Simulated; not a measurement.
# Pb2HgSe4, a composed functional: a self-consistent calculation at fixed positions

Program: an electronic-structure code (development build), plane waves with its own PAW datasets. The cell is a known structure type with other elements put in, at an estimated volume. It was generated, and needn't be a real material.

## Input

Lengths are in Å, energies in eV and positions fractional. Keys for the starting density, mixing and convergence are left out.

```yaml
crystal:
  lattice:
    - [0.0, 6.024949, 0.0]
    - [6.024949, 0.0, 0.0]
    - [3.012475, 3.012475, -6.023976]
  atoms:
    - { symbol: Pb, position: [0.75, 0.25, 0.5] }
    - { symbol: Hg, position: [0.0, 0.0, 0.0] }
    - { symbol: Se, position: [0.365, 0.405, 0.73] }
    - { symbol: Se, position: [0.595, 0.095, 0.27] }
    - { symbol: Se, position: [0.905, 0.865, 0.73] }
    - { symbol: Se, position: [0.135, 0.635, 0.27] }
    - { symbol: Pb, position: [0.5, 0.5, 0.0] }
kpoints:
  mp_grid: { grid: [4, 4, 3], shift: [0.0, 0.0, 0.5] }
magnetization:
  spin_polarized: false
scf:
  occupations: { method: fermi_dirac, width: 0.0368 }
  lower_state_search: "off"
hamiltonian:
  pseudopotentials: { kind: paw }
  xc:
    exchange: { pbe: { weight: 1.0, kappa: 0.968, mu: 0.1544 } }
    correlation: pbesol
basis:
  ecutwfc: 420
```

## Result

- Free energy: -59119.0233 eV per cell, -8445.5748 eV per atom (its zero depends on the PAW datasets)
- Energy extrapolated to zero smearing: -59119.0122 eV per cell
- Valence electrons: 112
- k-points at the start of the run: 26
- Spin: not polarised

Electrons near each atom are the smooth valence density's integral over a sphere (radii in Å: Pb 1.40, Hg 1.40, Se 1.40). The spheres may overlap, only waves up to 11 Å⁻¹ are summed, and the values aren't ionic charges.

| Atom | Electrons |
|---|---|
| Pb 1 | 12.08 |
| Hg 2 | 18.59 |
| Se 3 | 14.98 |
| Se 4 | 14.98 |
| Se 5 | 14.98 |
| Se 6 | 14.98 |
| Pb 7 | 12.09 |

Long-wave Fourier components of the smooth valence density, as its integral over the cell times exp(-iG·r), in electrons:

| h k l | d, Å | Re | Im |
|---|---|---|---|
| 0 0 1 | 6.024 | 10.3 | 0.00 |
| 0 1 0 | 5.389 | 5.91 | -5.78 |
| 1 0 0 | 5.389 | 5.90 | 5.78 |
| 0 1 1 | 5.389 | 5.91 | 5.78 |
| 1 0 1 | 5.389 | 5.90 | -5.78 |
| 1 1 1 | 4.260 | 14.6 | 0.00 |
| 1 -1 0 | 4.260 | 14.6 | 0.00 |
| 1 1 0 | 3.478 | 31.1 | 46.4 |
| 1 1 2 | 3.478 | 31.1 | -46.4 |
| 1 -1 1 | 3.478 | 31.1 | 46.4 |
| 1 -1 -1 | 3.478 | 31.1 | -46.4 |
| 0 1 2 | 3.342 | 5.32 | -11.4 |
| 0 1 -1 | 3.342 | 5.31 | 11.4 |
| 1 0 2 | 3.342 | 5.31 | 11.4 |

This state isn't known to be the ground state.
